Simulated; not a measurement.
# MnBr, a composed functional: a self-consistent calculation at fixed positions

Program: an electronic-structure code (development build), plane waves with its own PAW datasets. The cell is a known structure type with other elements put in, then strained and with its atoms displaced. It was generated, and needn't be a real material.

## Input

Lengths are in Å, energies in eV and positions fractional. Keys for the starting density, mixing and convergence are left out.

```yaml
crystal:
  lattice:
    - [-0.152983, 3.009364, 2.843225]
    - [2.824743, -0.100891, 2.791133]
    - [2.758245, 2.890773, -0.034393]
  atoms:
    - { symbol: Mn, position: [0.002339, 0.024306, 0.978874] }
    - { symbol: Br, position: [0.291451, 0.209535, 0.248601] }
kpoints:
  mp_grid: { grid: [5, 5, 6], shift: [0.0, 0.0, 0.0] }
magnetization:
  spin_polarized: false
scf:
  occupations: { method: tetrahedron }
  lower_state_search: "off"
hamiltonian:
  pseudopotentials: { kind: paw }
  xc: { exchange: { slater: 0.45, rpw86: 0.55 }, correlation: pbe }
basis:
  ecutwfc: 420
```

## Result

- Free energy: -6616.0508 eV per cell, -3308.0254 eV per atom (its zero depends on the PAW datasets)
- Valence electrons: 22
- k-points at the start of the run: 76
- Spin: not polarised

Electrons near each atom are the smooth valence density's integral over a sphere (radii in Å: Mn 1.40, Br 1.40). The spheres may overlap, only waves up to 11 Å⁻¹ are summed, and the values aren't ionic charges.

| Atom | Electrons |
|---|---|
| Mn 1 | 14.29 |
| Br 2 | 6.18 |

Long-wave Fourier components of the smooth valence density, as its integral over the cell times exp(-iG·r), in electrons:

| h k l | d, Å | Re | Im |
|---|---|---|---|
| 1 0 0 | 3.469 | 10.3 | -3.55 |
| 0 1 0 | 3.384 | 11.8 | -4.98 |
| 0 0 1 | 3.291 | 10.9 | -1.77 |
| 1 1 1 | 3.236 | 10.8 | 2.76 |
| 1 0 1 | 2.994 | 7.66 | 1.93 |
| 0 1 1 | 2.861 | 7.67 | -0.87 |
| 1 1 0 | 2.833 | 7.43 | -1.70 |
| 1 -1 0 | 2.150 | 8.99 | 0.60 |
| 2 1 1 | 2.062 | 8.64 | -0.61 |
| 0 1 -1 | 2.054 | 8.32 | -1.99 |
| 1 0 -1 | 2.044 | 8.46 | -1.36 |
| 1 1 2 | 1.996 | 8.26 | 0.75 |
| 1 2 1 | 1.984 | 8.09 | -1.23 |
| 2 0 1 | 1.835 | 7.08 | 1.06 |

This state isn't known to be the ground state.
